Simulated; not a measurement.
# Os2F4, BLYP: a self-consistent calculation at fixed positions

Program: an electronic-structure code (development build), plane waves with its own PAW datasets. The cell is a known structure type with other elements put in, at an estimated volume. It was generated, and needn't be a real material.

## Input

Lengths are in Å, energies in eV and positions fractional. Keys for the starting density, mixing and convergence are left out.

```yaml
crystal:
  lattice:
    - [4.802188, 0.0, 0.0]
    - [0.0, 4.802188, 0.0]
    - [0.0, 0.0, 3.249664]
  atoms:
    - { symbol: Os, position: [0.0, 0.0, 0.0] }
    - { symbol: Os, position: [0.5, 0.5, 0.5] }
    - { symbol: F, position: [0.3052, 0.3052, 0.0] }
    - { symbol: F, position: [0.1948, 0.8052, 0.5] }
    - { symbol: F, position: [0.6948, 0.6948, 0.0] }
    - { symbol: F, position: [0.8052, 0.1948, 0.5] }
kpoints:
  mp_grid: { grid: [4, 4, 6], shift: [0.5, 0.5, 0.0] }
magnetization:
  spin_polarized: false
scf:
  occupations: { method: gaussian, width: 0.0571 }
  lower_state_search: "off"
hamiltonian:
  pseudopotentials: { kind: paw }
  xc: blyp
basis:
  ecutwfc: 420
```

## Result

- Free energy: -26053.5129 eV per cell, -4342.2521 eV per atom (its zero depends on the PAW datasets)
- Energy extrapolated to zero smearing: -26053.5120 eV per cell
- Valence electrons: 60
- k-points at the start of the run: 12
- Spin: not polarised

Electrons near each atom are the smooth valence density's integral over a sphere (radii in Å: Os 1.40, F 0.96). The spheres may overlap, only waves up to 11 Å⁻¹ are summed, and the values aren't ionic charges.

| Atom | Electrons |
|---|---|
| Os 1 | 14.89 |
| Os 2 | 14.89 |
| F 3 | 6.77 |
| F 4 | 6.77 |
| F 5 | 6.77 |
| F 6 | 6.77 |

Long-wave Fourier components of the smooth valence density, as its integral over the cell times exp(-iG·r), in electrons:

| h k l | d, Å | Re | Im |
|---|---|---|---|
| 1 1 0 | 3.396 | 22.8 | 0.00 |
| 1 -1 0 | 3.396 | 22.8 | 0.00 |
| 0 1 1 | 2.691 | 9.43 | 0.00 |
| 0 1 -1 | 2.691 | 9.43 | 0.00 |
| 1 0 1 | 2.691 | 9.43 | 0.00 |
| 1 0 -1 | 2.691 | 9.43 | 0.00 |
| 0 2 0 | 2.401 | -0.32 | 0.00 |
| 2 0 0 | 2.401 | -0.32 | 0.00 |
| 1 1 1 | 2.348 | -16.1 | 0.00 |
| 1 1 -1 | 2.348 | -16.1 | 0.00 |
| 1 -1 1 | 2.348 | 16.1 | 0.00 |
| 1 -1 -1 | 2.348 | 16.1 | 0.00 |
| 1 2 0 | 2.148 | 10.2 | 0.00 |
| 1 -2 0 | 2.148 | -10.2 | 0.00 |

This state isn't known to be the ground state.
